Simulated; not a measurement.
# Na8Cl7S, r2SCAN: a self-consistent calculation at fixed positions

Program: an electronic-structure code (development build), plane waves with its own PAW datasets. The cell is a crystal's, with a point defect. It was generated, and needn't be a real material.

## Input

Lengths are in Å, energies in eV and positions fractional. Keys for the starting density, mixing and convergence are left out.

```yaml
crystal:
  lattice:
    - [0.0, 5.63734302, 5.63734302]
    - [5.63734302, 0.0, 5.63734302]
    - [5.63734302, 5.63734302, 0.0]
  atoms:
    - { symbol: Na, position: [0.0, 0.0, 0.0] }
    - { symbol: Na, position: [0.0, 0.0, 0.5] }
    - { symbol: Na, position: [0.0, 0.5, 0.0] }
    - { symbol: Na, position: [0.0, 0.5, 0.5] }
    - { symbol: Na, position: [0.5, 0.0, 0.0] }
    - { symbol: Na, position: [0.5, 0.0, 0.5] }
    - { symbol: Na, position: [0.5, 0.5, 0.0] }
    - { symbol: Na, position: [0.5, 0.5, 0.5] }
    - { symbol: Cl, position: [0.25, 0.25, 0.25] }
    - { symbol: Cl, position: [0.25, 0.25, 0.75] }
    - { symbol: Cl, position: [0.25, 0.75, 0.25] }
    - { symbol: Cl, position: [0.25, 0.75, 0.75] }
    - { symbol: Cl, position: [0.75, 0.25, 0.25] }
    - { symbol: Cl, position: [0.75, 0.25, 0.75] }
    - { symbol: Cl, position: [0.75, 0.75, 0.25] }
    - { symbol: S, position: [0.75, 0.75, 0.75], spin: 1.0 }
kpoints:
  mp_grid: { grid: [3, 3, 3], shift: [0.0, 0.0, 0.0] }
magnetization:
  spin_polarized: true
scf:
  occupations: { method: fermi_dirac }
hamiltonian:
  pseudopotentials: { kind: paw }
  xc: r2scan
basis:
  ecutwfc: 500
```

## Result

- Free energy: -20429.3491 eV per cell, -1276.8343 eV per atom (its zero depends on the PAW datasets)
- Energy extrapolated to zero smearing: -20429.3338 eV per cell
- Valence electrons: 127
- k-points at the start of the run: 14 (the crystal's symmetry wasn't imposed)
- Spin: collinear
- Total spin moment of the cell: about 1.0 μB

Electrons near each atom are the smooth valence density's integral over a sphere (radii in Å: Na 1.40, Cl 1.28, S 1.32). The spheres may overlap, only waves up to 11 Å⁻¹ are summed, and the values aren't ionic charges. The spin moments are the program's own, from other spheres that don't overlap.

| Atom | Electrons | Spin moment, μB |
|---|---|---|
| Na 1 | 8.25 | 0.00 |
| Na 2 | 8.27 | 0.00 |
| Na 3 | 8.27 | 0.00 |
| Na 4 | 8.25 | 0.01 |
| Na 5 | 8.25 | 0.01 |
| Na 6 | 8.27 | 0.00 |
| Na 7 | 8.27 | 0.00 |
| Na 8 | 8.25 | 0.00 |
| Cl 9 | 6.26 | 0.00 |
| Cl 10 | 6.25 | 0.02 |
| Cl 11 | 6.25 | 0.02 |
| Cl 12 | 6.26 | 0.00 |
| Cl 13 | 6.26 | 0.00 |
| Cl 14 | 6.25 | 0.02 |
| Cl 15 | 6.25 | 0.02 |
| S 16 | 5.12 | 0.67 |

Long-wave Fourier components of the smooth valence density, as its integral over the cell times exp(-iG·r), in electrons:

| h k l | d, Å | Re | Im |
|---|---|---|---|
| 0 1 0 | 6.509 | 0.00 | -1.03 |
| 1 0 0 | 6.509 | 0.00 | -1.03 |
| 0 0 1 | 6.509 | 0.00 | -1.03 |
| 1 1 1 | 6.509 | 0.00 | 1.03 |
| 0 1 1 | 5.637 | 0.87 | 0.00 |
| 1 0 1 | 5.637 | 1.11 | 0.00 |
| 1 1 0 | 5.637 | 1.11 | 0.00 |
| 1 -1 0 | 3.986 | -0.97 | 0.00 |
| 0 1 -1 | 3.986 | -1.12 | 0.00 |
| 1 0 -1 | 3.986 | -0.97 | 0.00 |
| 1 2 1 | 3.986 | -0.97 | 0.00 |
| 2 1 1 | 3.986 | -1.12 | 0.00 |
| 1 1 2 | 3.986 | -0.97 | 0.00 |
| 0 2 1 | 3.399 | 0.00 | 0.80 |

This state isn't known to be the ground state.
